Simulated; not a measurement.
# F6Ni2, PBE +U: a self-consistent calculation at fixed positions

Program: an electronic-structure code (development build), plane waves with its own PAW datasets. The cell is a known structure type with other elements put in, then strained and with its atoms displaced. It was generated, and needn't be a real material.

## Input

Lengths are in Å, energies in eV and positions fractional. Keys for the starting density, mixing and convergence are left out.

```yaml
crystal:
  lattice:
    - [2.160984, -1.587687, -3.957289]
    - [0.006788, 2.65928, -3.938807]
    - [3.087218, 1.592184, 3.951294]
  atoms:
    - { symbol: F, position: [0.90807, 0.597539, 0.748181] }
    - { symbol: F, position: [0.259769, 0.914701, 0.774622] }
    - { symbol: F, position: [0.586051, 0.268904, 0.751418] }
    - { symbol: F, position: [0.106444, 0.426014, 0.229252] }
    - { symbol: F, position: [0.748384, 0.072616, 0.272541] }
    - { symbol: F, position: [0.452467, 0.73575, 0.265364] }
    - { symbol: Ni, position: [0.000286, 0.978265, 0.996655], spin: 2.0 }
    - { symbol: Ni, position: [0.49476, 0.525039, 0.514413], spin: -2.0 }
kpoints:
  mp_grid: { grid: [5, 5, 4], shift: [0.0, 0.5, 0.5] }
magnetization:
  spin_polarized: true
scf:
  occupations: { method: gaussian, width: 0.0506 }
hamiltonian:
  pseudopotentials: { kind: paw }
  xc: pbe
  hubbard:
    projectors: all-electron-ortho-atomic
    sites: [{ species: Ni, l: d, u_eff: 5.79 }]
    double_counting: amf
basis:
  ecutwfc: 420
```

## Result

- Free energy: -16529.5122 eV per cell, -2066.1890 eV per atom (its zero depends on the PAW datasets)
- Energy extrapolated to zero smearing: -16529.5122 eV per cell
- Valence electrons: 78
- k-points at the start of the run: 50
- Spin: collinear
- Total spin moment of the cell: about 0.0 μB

Electrons near each atom are the smooth valence density's integral over a sphere (radii in Å: F 0.96, Ni 1.38). The spheres may overlap, only waves up to 11 Å⁻¹ are summed, and the values aren't ionic charges. The spin moments are the program's own, from other spheres that don't overlap.

| Atom | Electrons | Spin moment, μB |
|---|---|---|
| F 1 | 6.73 | 0.00 |
| F 2 | 6.71 | -0.02 |
| F 3 | 6.70 | 0.05 |
| F 4 | 6.67 | 0.00 |
| F 5 | 6.65 | -0.02 |
| F 6 | 6.68 | 0.04 |
| Ni 7 | 17.60 | 0.64 |
| Ni 8 | 18.12 | -0.70 |

Long-wave Fourier components of the smooth valence density, as its integral over the cell times exp(-iG·r), in electrons:

| h k l | d, Å | Re | Im |
|---|---|---|---|
| 0 0 1 | 4.478 | 0.31 | 1.73 |
| 1 1 -1 | 3.949 | -2.33 | -0.15 |
| 1 0 0 | 3.949 | -1.61 | 0.39 |
| 0 1 0 | 3.936 | -0.96 | 5.47 |
| 1 0 -1 | 3.530 | 28.9 | -1.24 |
| 1 1 0 | 3.515 | 27.2 | 0.86 |
| 0 1 -1 | 3.503 | 27.2 | 0.49 |
| 1 1 -2 | 2.608 | 23.8 | -1.92 |
| 0 1 1 | 2.605 | 23.7 | -1.21 |
| 1 0 1 | 2.602 | 25.4 | -1.69 |
| 2 1 -1 | 2.390 | 8.09 | 3.35 |
| 1 -1 0 | 2.381 | 11.7 | 1.08 |
| 1 2 -1 | 2.376 | 8.30 | 1.12 |
| 1 0 -2 | 2.258 | 1.79 | -1.77 |

This state isn't known to be the ground state.
